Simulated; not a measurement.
# PdSr, a composed functional: a self-consistent calculation at fixed positions

Program: an electronic-structure code (development build), plane waves with its own PAW datasets. The cell is a known structure type with other elements put in, at an estimated volume. It was generated, and needn't be a real material.

## Input

Lengths are in Å, energies in eV and positions fractional. Keys for the starting density, mixing and convergence are left out.

```yaml
crystal:
  lattice:
    - [1.593284, 2.759648, 0.0]
    - [-1.593284, 2.759648, 0.0]
    - [0.0, 0.0, 5.289055]
  atoms:
    - { symbol: Pd, position: [0.0, 0.0, 0.0], spin: 1.0 }
    - { symbol: Sr, position: [0.3333, 0.3334, 0.5] }
kpoints:
  mp_grid: { grid: [4, 4, 2], shift: [0, 0, 0] }
magnetization:
  spin_polarized: true
scf:
  occupations: { method: fermi_dirac, width: 0.0496 }
hamiltonian:
  pseudopotentials: { kind: paw }
  xc:
    exchange: pbe
    correlation: pbe
    exx: { coeff: 0.173, omega: 0.29 }
basis:
  ecutwfc: 420
```

## Result

The hybrid ran on the mesh above. Its free energy and density were then corrected to a 6×6×4 mesh, by adding the change that a PBE run showed between the two meshes.

- Free energy: -10519.9904 eV per cell, -5259.9952 eV per atom (its zero depends on the PAW datasets)
- Valence electrons: 28
- k-points at the start of the run: 14
- Spin: collinear
- Total spin moment of the cell: about -0.2 μB

Electrons near each atom are the smooth valence density's integral over a sphere (radii in Å: Pd 1.40, Sr 1.40). The spheres may overlap, only waves up to 11 Å⁻¹ are summed, and the values aren't ionic charges. The spin moments are the program's own, from other spheres that don't overlap.

| Atom | Electrons | Spin moment, μB |
|---|---|---|
| Pd 1 | 17.12 | -0.13 |
| Sr 2 | 8.24 | -0.03 |

Long-wave Fourier components of the smooth valence density, as its integral over the cell times exp(-iG·r), in electrons:

| h k l | d, Å | Re | Im |
|---|---|---|---|
| 0 0 1 | 5.289 | 8.24 | 0.00 |
| 0 1 0 | 2.760 | 8.81 | -3.57 |
| 1 1 0 | 2.760 | 8.82 | 3.57 |
| 1 0 0 | 2.760 | 8.82 | -3.57 |
| 0 0 2 | 2.644 | 14.3 | 0.00 |
| 0 1 1 | 2.447 | 11.3 | 3.01 |
| 0 1 -1 | 2.447 | 11.3 | 3.01 |
| 1 1 1 | 2.447 | 11.3 | -3.01 |
| 1 1 -1 | 2.447 | 11.3 | -3.01 |
| 1 0 1 | 2.447 | 11.3 | 3.01 |
| 1 0 -1 | 2.447 | 11.3 | 3.01 |
| 0 1 2 | 1.909 | 5.87 | -1.79 |
| 0 1 -2 | 1.909 | 5.87 | -1.79 |
| 1 1 2 | 1.909 | 5.87 | 1.79 |

This state isn't known to be the ground state.
